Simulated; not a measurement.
# GdBi2O4I, r2SCAN: a self-consistent calculation at fixed positions

Program: an electronic-structure code (development build), plane waves with its own PAW datasets. The cell is strained, with displaced atoms. It was generated, and needn't be a real material.

## Input

Lengths are in Å, energies in eV and positions fractional. Keys for the starting density, mixing and convergence are left out.

```yaml
crystal:
  lattice:
    - [3.95587, -0.119237, -0.048958]
    - [-0.119237, 3.933576, -0.018873]
    - [-0.119448, -0.046047, 9.904313]
  atoms:
    - { symbol: Gd, position: [0.996392, 0.97431, 0.00888] }
    - { symbol: Bi, position: [0.489267, 0.494492, 0.739165] }
    - { symbol: Bi, position: [0.490714, 0.494457, 0.269907] }
    - { symbol: O, position: [0.499814, 0.010689, 0.858569] }
    - { symbol: O, position: [0.009557, 0.479797, 0.858293] }
    - { symbol: O, position: [0.52169, 0.991179, 0.142101] }
    - { symbol: O, position: [0.982845, 0.528951, 0.141357] }
    - { symbol: I, position: [0.010058, 0.009737, 0.502333] }
kpoints:
  mp_grid: { grid: [5, 5, 2], shift: [0.5, 0.0, 0.5] }
magnetization:
  spin_polarized: false
scf:
  occupations: { method: fermi_dirac }
  lower_state_search: standard
hamiltonian:
  pseudopotentials: { kind: paw }
  xc: r2scan
basis:
  ecutwfc: 500
```

## Result

- Free energy: -43967.2425 eV per cell, -5495.9053 eV per atom (its zero depends on the PAW datasets)
- Energy extrapolated to zero smearing: -43967.1678 eV per cell
- Valence electrons: 89
- k-points at the start of the run: 25
- Spin: not polarised

Electrons near each atom are the smooth valence density's integral over a sphere (radii in Å: Gd 1.40, Bi 1.40, O 0.95, I 1.40). The spheres may overlap, only waves up to 11 Å⁻¹ are summed, and the values aren't ionic charges.

| Atom | Electrons |
|---|---|
| Gd 1 | 15.78 |
| Bi 2 | 12.63 |
| Bi 3 | 12.55 |
| O 4 | 5.66 |
| O 5 | 5.66 |
| O 6 | 5.66 |
| O 7 | 5.68 |
| I 8 | 15.14 |

Long-wave Fourier components of the smooth valence density, as its integral over the cell times exp(-iG·r), in electrons:

| h k l | d, Å | Re | Im |
|---|---|---|---|
| 0 0 1 | 9.902 | 12.9 | -0.60 |
| 0 0 2 | 4.951 | 1.17 | -0.70 |
| 1 0 0 | 3.950 | 5.39 | -0.78 |
| 0 1 0 | 3.928 | 5.31 | 0.82 |
| 1 0 -1 | 3.700 | 0.98 | 2.29 |
| 0 1 -1 | 3.664 | 0.37 | 3.48 |
| 0 1 1 | 3.638 | 3.97 | 2.24 |
| 1 0 1 | 3.638 | 3.59 | 1.14 |
| 0 0 3 | 3.301 | -12.0 | -1.82 |
| 1 0 -2 | 3.126 | 35.7 | 2.81 |
| 0 1 -2 | 3.093 | 34.5 | 3.94 |
| 0 1 2 | 3.061 | 38.5 | -0.80 |
| 1 0 2 | 3.051 | 37.8 | -2.00 |
| 1 -1 0 | 2.873 | 17.3 | -0.90 |

This state isn't known to be the ground state.
